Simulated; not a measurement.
# Sc2Au2AsO7, r2SCAN: a self-consistent calculation at fixed positions

Program: an electronic-structure code (development build), plane waves with its own PAW datasets. The cell is a crystal's, with a point defect. It was generated, and needn't be a real material.

## Input

Lengths are in Å, energies in eV and positions fractional. Keys for the starting density, mixing and convergence are left out.

```yaml
crystal:
  lattice:
    - [-0.507869, -0.037501, 5.184397]
    - [5.572874, -0.004027, 0.007907]
    - [2.5284, 5.639654, 2.554339]
  atoms:
    - { symbol: Sc, position: [0.862935, 0.104341, 0.255204] }
    - { symbol: Sc, position: [0.132778, 0.892519, 0.779584] }
    - { symbol: Au, position: [0.350887, 0.614033, 0.290615] }
    - { symbol: Au, position: [0.642454, 0.416254, 0.689594] }
    - { symbol: As, position: [0.476898, 0.288854, 0.438599] }
    - { symbol: O, position: [0.053565, 0.790426, 0.435041] }
    - { symbol: O, position: [0.505225, 0.728436, 0.564295] }
    - { symbol: O, position: [0.956829, 0.270651, 0.571717] }
    - { symbol: O, position: [0.784359, 0.42066, 0.904806] }
    - { symbol: O, position: [0.293275, 0.153082, 0.899293] }
    - { symbol: O, position: [0.190997, 0.57196, 0.090063] }
    - { symbol: O, position: [0.625296, 0.857075, 0.121412] }
kpoints:
  mp_grid: { grid: [4, 4, 3], shift: [0.5, 0.5, 0.5] }
magnetization:
  spin_polarized: false
scf:
  occupations: { method: fermi_dirac }
  lower_state_search: "off"
hamiltonian:
  pseudopotentials: { kind: paw }
  xc: r2scan
basis:
  ecutwfc: 500
```

## Result

- Free energy: -39437.9406 eV per cell, -3286.4951 eV per atom (its zero depends on the PAW datasets)
- Energy extrapolated to zero smearing: -39437.8505 eV per cell
- Valence electrons: 117
- k-points at the start of the run: 24
- Spin: not polarised

Electrons near each atom are the smooth valence density's integral over a sphere (radii in Å: Sc 1.40, Au 1.40, As 1.40, O 0.95). The spheres may overlap, only waves up to 11 Å⁻¹ are summed, and the values aren't ionic charges.

| Atom | Electrons |
|---|---|
| Sc 1 | 9.32 |
| Sc 2 | 9.40 |
| Au 3 | 19.58 |
| Au 4 | 18.71 |
| As 5 | 15.19 |
| O 6 | 5.60 |
| O 7 | 5.63 |
| O 8 | 5.62 |
| O 9 | 5.66 |
| O 10 | 5.67 |
| O 11 | 5.65 |
| O 12 | 6.05 |

Long-wave Fourier components of the smooth valence density, as its integral over the cell times exp(-iG·r), in electrons:

| h k l | d, Å | Re | Im |
|---|---|---|---|
| 0 0 1 | 5.660 | -18.3 | -3.64 |
| 0 1 0 | 4.987 | -18.1 | -5.06 |
| 0 1 1 | 4.976 | 21.3 | 5.27 |
| 1 0 0 | 4.740 | -17.1 | -3.35 |
| 1 0 1 | 4.688 | -0.09 | 1.98 |
| 1 -1 0 | 3.984 | 1.41 | -5.48 |
| 1 1 1 | 3.618 | 8.39 | -6.88 |
| 1 -1 -1 | 3.272 | -41.5 | 3.14 |
| 1 -1 1 | 3.244 | 30.2 | 7.75 |
| 0 1 -1 | 3.124 | -3.96 | 7.10 |
| 0 1 2 | 3.116 | 6.73 | -2.50 |
| 1 0 -1 | 3.072 | 19.2 | -5.04 |
| 1 1 0 | 3.066 | 32.2 | 1.73 |
| 1 1 2 | 3.032 | -38.4 | 7.97 |

This state isn't known to be the ground state.
